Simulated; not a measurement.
# Cr2Na4F8, PBE: a self-consistent calculation at fixed positions

Program: an electronic-structure code (development build), plane waves with its own PAW datasets. The cell matches entry 7222944 of the Crystallography Open Database, at 1.011 times its volume per atom.

## Input

Lengths are in Å, energies in eV and positions fractional. Keys for the starting density, mixing and convergence are left out.

```yaml
crystal:
  lattice:
    - [3.360077, 0.0, 0.0]
    - [0.0, 9.583445, 0.0]
    - [-0.282686, 0.0, 5.678399]
  atoms:
    - { symbol: Cr, position: [0.0, 0.0, 0.0] }
    - { symbol: Cr, position: [0.0, 0.5, 0.5] }
    - { symbol: Na, position: [0.5128, 0.1826, 0.4272] }
    - { symbol: Na, position: [0.4872, 0.6826, 0.0728] }
    - { symbol: Na, position: [0.4872, 0.8174, 0.5728] }
    - { symbol: Na, position: [0.5128, 0.3174, 0.9272] }
    - { symbol: F, position: [0.5627, 0.4507, 0.2619] }
    - { symbol: F, position: [0.4373, 0.9507, 0.2381] }
    - { symbol: F, position: [0.4373, 0.5493, 0.7381] }
    - { symbol: F, position: [0.5627, 0.0493, 0.7619] }
    - { symbol: F, position: [0.0061, 0.1922, 0.1367] }
    - { symbol: F, position: [0.9939, 0.6922, 0.3633] }
    - { symbol: F, position: [0.9939, 0.8078, 0.8633] }
    - { symbol: F, position: [0.0061, 0.3078, 0.6367] }
kpoints:
  mp_grid: { grid: [5, 2, 3], shift: [0.0, 0.5, 0.5] }
magnetization:
  spin_polarized: false
scf:
  occupations: { method: fermi_dirac }
  lower_state_search: "off"
hamiltonian:
  pseudopotentials: { kind: paw }
  xc: pbe
basis:
  ecutwfc: 420
```

## Result

- Free energy: -19176.3470 eV per cell, -1369.7391 eV per atom (its zero depends on the PAW datasets)
- Energy extrapolated to zero smearing: -19176.0068 eV per cell
- Valence electrons: 120
- k-points at the start of the run: 8
- Spin: not polarised

Electrons near each atom are the smooth valence density's integral over a sphere (radii in Å: Cr 1.40, Na 1.40, F 0.96). The spheres may overlap, only waves up to 11 Å⁻¹ are summed, and the values aren't ionic charges.

| Atom | Electrons |
|---|---|
| Cr 1 | 13.43 |
| Cr 2 | 13.43 |
| Na 3 | 8.35 |
| Na 4 | 8.35 |
| Na 5 | 8.35 |
| Na 6 | 8.35 |
| F 7 | 6.70 |
| F 8 | 6.70 |
| F 9 | 6.70 |
| F 10 | 6.70 |
| F 11 | 6.73 |
| F 12 | 6.73 |
| F 13 | 6.73 |
| F 14 | 6.73 |

Long-wave Fourier components of the smooth valence density, as its integral over the cell times exp(-iG·r), in electrons:

| h k l | d, Å | Re | Im |
|---|---|---|---|
| 0 1 1 | 4.885 | 19.8 | 0.00 |
| 0 1 -1 | 4.885 | 19.8 | 0.00 |
| 0 2 0 | 4.792 | 4.35 | 0.00 |
| 0 2 1 | 3.662 | -7.65 | 0.00 |
| 0 2 -1 | 3.662 | 7.65 | 0.00 |
| 1 0 0 | 3.356 | -5.90 | 0.00 |
| 1 1 0 | 3.167 | 3.84 | 0.00 |
| 1 -1 0 | 3.167 | -3.84 | 0.00 |
| 0 0 2 | 2.839 | 9.59 | 0.00 |
| 1 1 -1 | 2.823 | 38.8 | 0.00 |
| 1 -1 -1 | 2.823 | 38.8 | 0.00 |
| 0 3 1 | 2.784 | 28.6 | 0.00 |
| 0 3 -1 | 2.784 | 28.6 | 0.00 |
| 1 2 0 | 2.749 | 3.23 | 0.00 |

This state isn't known to be the ground state.
